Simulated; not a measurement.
# HfLi2F6, PBE: a self-consistent calculation at fixed positions

Program: an electronic-structure code (development build), plane waves with its own PAW datasets. The cell is strained, with displaced atoms. It was generated, and needn't be a real material.

## Input

Lengths are in Å, energies in eV and positions fractional. Keys for the starting density, mixing and convergence are left out.

```yaml
crystal:
  lattice:
    - [2.530908, 4.348391, 0.018793]
    - [-2.498265, 4.329545, -0.047329]
    - [0.061737, -0.015383, 4.611049]
  atoms:
    - { symbol: Hf, position: [0.006599, 0.024644, 0.01131] }
    - { symbol: Li, position: [0.353286, 0.338396, 0.501666] }
    - { symbol: Li, position: [0.675734, 0.655759, 0.533738] }
    - { symbol: F, position: [0.009626, 0.321215, 0.282849] }
    - { symbol: F, position: [0.674234, 0.979793, 0.238634] }
    - { symbol: F, position: [0.327819, 0.676184, 0.261422] }
    - { symbol: F, position: [0.697306, 0.27478, 0.749985] }
    - { symbol: F, position: [0.32466, 0.013613, 0.754234] }
    - { symbol: F, position: [0.015438, 0.678044, 0.755722] }
kpoints:
  mp_grid: { grid: [4, 4, 4], shift: [0.0, 0.5, 0.0] }
magnetization:
  spin_polarized: false
scf:
  occupations: { method: fermi_dirac }
  lower_state_search: "off"
hamiltonian:
  pseudopotentials: { kind: paw }
  xc: pbe
basis:
  ecutwfc: 420
```

## Result

- Free energy: -20994.7344 eV per cell, -2332.7483 eV per atom (its zero depends on the PAW datasets)
- Energy extrapolated to zero smearing: -20994.7344 eV per cell
- Valence electrons: 74
- k-points at the start of the run: 32
- Spin: not polarised

Electrons near each atom are the smooth valence density's integral over a sphere (radii in Å: Hf 1.40, Li 1.40, F 0.96). The spheres may overlap, only waves up to 11 Å⁻¹ are summed, and the values aren't ionic charges.

| Atom | Electrons |
|---|---|
| Hf 1 | 24.65 |
| Li 2 | 3.40 |
| Li 3 | 3.17 |
| F 4 | 6.79 |
| F 5 | 6.74 |
| F 6 | 6.75 |
| F 7 | 6.81 |
| F 8 | 6.78 |
| F 9 | 6.76 |

Long-wave Fourier components of the smooth valence density, as its integral over the cell times exp(-iG·r), in electrons:

| h k l | d, Å | Re | Im |
|---|---|---|---|
| 0 0 1 | 4.610 | 15.7 | -0.88 |
| 1 0 0 | 4.365 | 20.2 | -1.29 |
| 1 1 0 | 4.339 | 18.7 | -2.62 |
| 0 1 0 | 4.336 | 21.3 | -3.48 |
| 1 0 1 | 3.201 | 18.4 | -0.71 |
| 0 1 -1 | 3.201 | 19.6 | -1.91 |
| 1 1 -1 | 3.170 | 20.6 | -1.63 |
| 1 1 1 | 3.149 | 17.0 | -2.77 |
| 1 0 -1 | 3.139 | 19.1 | 0.22 |
| 0 1 1 | 3.118 | 21.8 | -1.63 |
| 2 1 0 | 2.515 | 4.55 | -3.68 |
| 1 -1 0 | 2.514 | 3.39 | 3.52 |
| 1 2 0 | 2.499 | 3.22 | -5.73 |
| 0 0 2 | 2.305 | -9.98 | -0.28 |

This state isn't known to be the ground state.
